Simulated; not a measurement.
# Cu4Cl4O2, PBE +U: a self-consistent calculation at fixed positions

Program: an electronic-structure code (development build), plane waves with its own PAW datasets. The cell is strained, with displaced atoms. It was generated, and needn't be a real material.

## Input

Lengths are in Å, energies in eV and positions fractional. Keys for the starting density, mixing and convergence are left out.

```yaml
crystal:
  lattice:
    - [-3.711844, 4.807626, 0.013561]
    - [3.731022, 0.028632, 4.841485]
    - [3.762778, 4.847267, 0.003875]
  atoms:
    - { symbol: Cu, position: [0.510208, 0.993777, 0.503508], spin: 1.0 }
    - { symbol: Cu, position: [0.49025, 0.986955, 0.010781], spin: 1.0 }
    - { symbol: Cu, position: [0.003899, 0.50983, 0.496191], spin: -1.0 }
    - { symbol: Cu, position: [0.488031, 0.497344, 0.506751], spin: -1.0 }
    - { symbol: Cl, position: [0.334689, 0.656845, 0.912437] }
    - { symbol: Cl, position: [0.924683, 0.846689, 0.313917] }
    - { symbol: Cl, position: [0.676949, 0.362134, 0.068718] }
    - { symbol: Cl, position: [0.074151, 0.156291, 0.689468] }
    - { symbol: O, position: [0.632614, 0.265501, 0.623036] }
    - { symbol: O, position: [0.38665, 0.763257, 0.359452] }
kpoints:
  mp_grid: { grid: [4, 4, 4], shift: [0.0, 0.5, 0.0] }
magnetization:
  spin_polarized: true
scf:
  occupations: { method: fermi_dirac }
hamiltonian:
  pseudopotentials: { kind: paw }
  xc: pbe
  hubbard:
    sites: [{ species: Cu, l: d, u_eff: 1.74 }]
    projectors: all-electron-ortho-atomic
basis:
  ecutwfc: 420
```

## Result

- Free energy: -31952.3112 eV per cell, -3195.2311 eV per atom (its zero depends on the PAW datasets)
- Energy extrapolated to zero smearing: -31952.2879 eV per cell
- Valence electrons: 116
- k-points at the start of the run: 32
- Spin: collinear
- Total spin moment of the cell: about 0.0 μB

Electrons near each atom are the smooth valence density's integral over a sphere (radii in Å: Cu 1.40, Cl 1.28, O 0.95). The spheres may overlap, only waves up to 11 Å⁻¹ are summed, and the values aren't ionic charges. The spin moments are the program's own, from other spheres that don't overlap.

| Atom | Electrons | Spin moment, μB |
|---|---|---|
| Cu 1 | 18.67 | 0.47 |
| Cu 2 | 18.86 | 0.46 |
| Cu 3 | 18.81 | -0.47 |
| Cu 4 | 18.85 | -0.47 |
| Cl 5 | 6.26 | 0.13 |
| Cl 6 | 6.24 | -0.14 |
| Cl 7 | 6.19 | 0.15 |
| Cl 8 | 6.25 | -0.13 |
| O 9 | 5.63 | -0.01 |
| O 10 | 5.70 | 0.01 |

Long-wave Fourier components of the smooth valence density, as its integral over the cell times exp(-iG·r), in electrons:

| h k l | d, Å | Re | Im |
|---|---|---|---|
| 0 1 1 | 5.065 | 38.0 | -1.53 |
| 0 0 1 | 5.065 | -35.8 | -0.24 |
| 1 0 0 | 5.037 | -36.9 | -0.93 |
| 1 -1 0 | 5.018 | -36.2 | 2.22 |
| 0 1 0 | 4.846 | -0.52 | 3.10 |
| 1 0 1 | 4.827 | 0.40 | -0.76 |
| 1 -1 -1 | 3.737 | 0.97 | -3.36 |
| 1 1 1 | 3.426 | 4.31 | -3.03 |
| 1 -1 1 | 3.414 | -3.58 | 0.37 |
| 0 1 2 | 2.970 | -22.3 | -0.05 |
| 1 0 -1 | 2.963 | -2.18 | -0.59 |
| 1 -2 -1 | 2.956 | 2.41 | -1.32 |
| 2 -1 0 | 2.940 | 22.2 | -4.17 |
| 1 1 2 | 2.839 | -24.9 | 1.50 |

This state isn't known to be the ground state.
